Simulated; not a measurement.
# V2C2Hg, PBE: a self-consistent calculation at fixed positions

Program: an electronic-structure code (development build), plane waves with its own PAW datasets. The cell is a known structure type with other elements put in, then strained and with its atoms displaced. It was generated, and needn't be a real material.

## Input

Lengths are in Å, energies in eV and positions fractional. Keys for the starting density, mixing and convergence are left out.

```yaml
crystal:
  lattice:
    - [0.019104, 3.194695, -0.026912]
    - [3.161749, 0.019104, -0.008954]
    - [1.607864, 1.659307, -6.272679]
  atoms:
    - { symbol: V, position: [0.328353, 0.328408, 0.342258] }
    - { symbol: V, position: [0.667051, 0.642542, 0.652791] }
    - { symbol: C, position: [0.146234, 0.180052, 0.695642] }
    - { symbol: C, position: [0.839013, 0.846856, 0.295782] }
    - { symbol: Hg, position: [0.98434, 0.042027, 0.002116] }
kpoints:
  mp_grid: { grid: [6, 6, 3], shift: [0.0, 0.5, 0.5] }
magnetization:
  spin_polarized: false
scf:
  occupations: { method: fermi_dirac }
  lower_state_search: "off"
hamiltonian:
  pseudopotentials: { kind: paw }
  xc: pbe
basis:
  ecutwfc: 420
```

## Result

- Free energy: -20137.3185 eV per cell, -4027.4637 eV per atom (its zero depends on the PAW datasets)
- Energy extrapolated to zero smearing: -20137.2564 eV per cell
- Valence electrons: 54
- k-points at the start of the run: 54
- Spin: not polarised

Electrons near each atom are the smooth valence density's integral over a sphere (radii in Å: V 1.40, C 1.06, Hg 1.40). The spheres may overlap, only waves up to 11 Å⁻¹ are summed, and the values aren't ionic charges.

| Atom | Electrons |
|---|---|
| V 1 | 12.24 |
| V 2 | 12.27 |
| C 3 | 3.95 |
| C 4 | 4.02 |
| Hg 5 | 19.34 |

Long-wave Fourier components of the smooth valence density, as its integral over the cell times exp(-iG·r), in electrons:

| h k l | d, Å | Re | Im |
|---|---|---|---|
| 0 0 1 | 6.254 | 2.51 | -0.50 |
| 0 0 2 | 3.127 | 2.65 | -0.76 |
| 1 0 1 | 3.107 | 8.06 | 1.08 |
| 1 0 0 | 3.083 | 7.23 | 1.26 |
| 0 1 1 | 3.069 | 9.09 | -4.35 |
| 0 1 0 | 3.061 | 5.35 | -4.37 |
| 1 0 2 | 2.556 | 21.4 | 1.05 |
| 0 1 2 | 2.526 | 20.6 | -1.16 |
| 1 0 -1 | 2.515 | 21.1 | 1.08 |
| 0 1 -1 | 2.513 | 20.8 | -1.07 |
| 1 1 1 | 2.260 | 24.9 | -0.11 |
| 1 -1 0 | 2.234 | 24.2 | 2.62 |
| 1 1 2 | 2.137 | -0.11 | -2.74 |
| 1 1 0 | 2.115 | 1.51 | -1.92 |

This state isn't known to be the ground state.
